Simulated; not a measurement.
# PdCl, PBE: a self-consistent calculation at fixed positions

Program: an electronic-structure code (development build), plane waves with its own PAW datasets. The cell is a known structure type with other elements put in, at an estimated volume. It was generated, and needn't be a real material.

## Input

Lengths are in Å, energies in eV and positions fractional. Keys for the starting density, mixing and convergence are left out.

```yaml
crystal:
  lattice:
    - [0.0, 2.62759, 2.62759]
    - [2.62759, 0.0, 2.62759]
    - [2.62759, 2.62759, 0.0]
  atoms:
    - { symbol: Pd, position: [0.0, 0.0, 0.0] }
    - { symbol: Cl, position: [0.5, 0.5, 0.5] }
kpoints:
  mp_grid: { grid: [6, 6, 6], shift: [0.0, 0.0, 0.0] }
magnetization:
  spin_polarized: false
scf:
  occupations: { method: fermi_dirac }
  lower_state_search: "off"
hamiltonian:
  pseudopotentials: { kind: paw }
  xc: pbe
basis:
  ecutwfc: 420
```

## Result

- Free energy: -8052.2945 eV per cell, -4026.1473 eV per atom (its zero depends on the PAW datasets)
- Energy extrapolated to zero smearing: -8052.2560 eV per cell
- Valence electrons: 25
- k-points at the start of the run: 16
- Spin: not polarised

Electrons near each atom are the smooth valence density's integral over a sphere (radii in Å: Pd 1.40, Cl 1.28). The spheres may overlap, only waves up to 11 Å⁻¹ are summed, and the values aren't ionic charges.

| Atom | Electrons |
|---|---|
| Pd 1 | 17.06 |
| Cl 2 | 6.23 |

Long-wave Fourier components of the smooth valence density, as its integral over the cell times exp(-iG·r), in electrons:

| h k l | d, Å | Re | Im |
|---|---|---|---|
| 0 0 1 | 3.034 | 8.27 | 0.00 |
| 0 1 0 | 3.034 | 8.27 | 0.00 |
| 1 0 0 | 3.034 | 8.27 | 0.00 |
| 1 1 1 | 3.034 | 8.27 | 0.00 |
| 0 1 1 | 2.628 | 13.2 | 0.00 |
| 1 0 1 | 2.628 | 13.2 | 0.00 |
| 1 1 0 | 2.628 | 13.2 | 0.00 |
| 1 2 1 | 1.858 | 7.69 | 0.00 |
| 2 1 1 | 1.858 | 7.69 | 0.00 |
| 0 1 -1 | 1.858 | 7.69 | 0.00 |
| 1 0 -1 | 1.858 | 7.69 | 0.00 |
| 1 1 2 | 1.858 | 7.69 | 0.00 |
| 1 -1 0 | 1.858 | 7.69 | 0.00 |
| 0 1 2 | 1.585 | 4.45 | 0.00 |

This state isn't known to be the ground state.
